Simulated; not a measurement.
# Cr4S8Cd2, a composed functional +U: a self-consistent calculation at fixed positions

Program: an electronic-structure code (development build), plane waves with its own PAW datasets. The cell is strained, with displaced atoms. It was generated, and needn't be a real material.

## Input

Lengths are in Å, energies in eV and positions fractional. Keys for the starting density, mixing and convergence are left out.

```yaml
crystal:
  lattice:
    - [-0.12761, 5.055118, 4.874878]
    - [5.089469, -0.104416, 4.851684]
    - [5.106699, 5.049155, -0.121647]
  atoms:
    - { symbol: Cr, position: [0.611266, 0.620316, 0.631832] }
    - { symbol: Cr, position: [0.119936, 0.633574, 0.61113] }
    - { symbol: Cr, position: [0.632814, 0.632388, 0.140205] }
    - { symbol: Cr, position: [0.618222, 0.119678, 0.624912] }
    - { symbol: S, position: [0.407054, 0.389724, 0.382891] }
    - { symbol: S, position: [0.431206, 0.835422, 0.860269] }
    - { symbol: S, position: [0.409783, 0.382819, 0.824537] }
    - { symbol: S, position: [0.845456, 0.447293, 0.839197] }
    - { symbol: S, position: [0.813687, 0.38984, 0.408641] }
    - { symbol: S, position: [0.871589, 0.84721, 0.86714] }
    - { symbol: S, position: [0.382718, 0.824039, 0.387095] }
    - { symbol: S, position: [0.862838, 0.864946, 0.402147] }
    - { symbol: Cd, position: [0.990267, 0.015898, 0.995323] }
    - { symbol: Cd, position: [0.261373, 0.231848, 0.266335] }
kpoints:
  mp_grid: { grid: [3, 3, 3], shift: [0.5, 0.5, 0.0] }
magnetization:
  spin_polarized: false
scf:
  occupations: { method: fermi_dirac }
  lower_state_search: "off"
hamiltonian:
  pseudopotentials: { kind: paw }
  xc: { exchange: { pbe: 0.13, slater: 0.87 }, correlation: pbe }
  hubbard:
    projectors: all-electron-ortho-atomic
    sites: [{ species: Cr, l: d, u_eff: 4.36 }]
basis:
  ecutwfc: 420
```

## Result

- Free energy: -36269.5134 eV per cell, -2590.6795 eV per atom (its zero depends on the PAW datasets)
- Energy extrapolated to zero smearing: -36269.3813 eV per cell
- Valence electrons: 144
- k-points at the start of the run: 14
- Spin: not polarised

Electrons near each atom are the smooth valence density's integral over a sphere (radii in Å: Cr 1.40, S 1.32, Cd 1.40). The spheres may overlap, only waves up to 11 Å⁻¹ are summed, and the values aren't ionic charges.

| Atom | Electrons |
|---|---|
| Cr 1 | 13.88 |
| Cr 2 | 13.56 |
| Cr 3 | 13.63 |
| Cr 4 | 13.52 |
| S 5 | 5.45 |
| S 6 | 5.37 |
| S 7 | 5.42 |
| S 8 | 5.42 |
| S 9 | 5.42 |
| S 10 | 5.42 |
| S 11 | 5.51 |
| S 12 | 5.39 |
| Cd 13 | 18.90 |
| Cd 14 | 18.85 |

Eigenvalues of the Hubbard occupation matrices (for one spin):

- Cr 1 3d: 0.15 0.38 0.40 0.71 0.89
- Cr 2 3d: 0.10 0.28 0.38 0.79 0.94
- Cr 3 3d: 0.17 0.25 0.50 0.58 0.95
- Cr 4 3d: 0.10 0.29 0.41 0.72 0.95

Long-wave Fourier components of the smooth valence density, as its integral over the cell times exp(-iG·r), in electrons:

| h k l | d, Å | Re | Im |
|---|---|---|---|
| 1 0 0 | 5.900 | -6.40 | 5.51 |
| 0 0 1 | 5.897 | -6.98 | 3.08 |
| 0 1 0 | 5.865 | -1.89 | 4.07 |
| 1 1 1 | 5.707 | -2.88 | -2.04 |
| 0 1 1 | 5.159 | 1.73 | -1.76 |
| 1 0 1 | 5.103 | 0.70 | 3.98 |
| 1 1 0 | 4.922 | 1.43 | -1.18 |
| 1 -1 0 | 3.668 | 31.4 | -2.70 |
| 1 0 -1 | 3.614 | 31.4 | 2.63 |
| 1 1 2 | 3.589 | 30.4 | 3.53 |
| 0 1 -1 | 3.579 | 30.5 | 2.16 |
| 1 2 1 | 3.511 | 30.5 | -4.47 |
| 2 1 1 | 3.507 | 30.1 | -3.96 |
| 1 -1 -1 | 3.133 | 27.8 | 28.8 |

A later search on this cell and these settings reached a lower state, so the state above isn't the ground state.
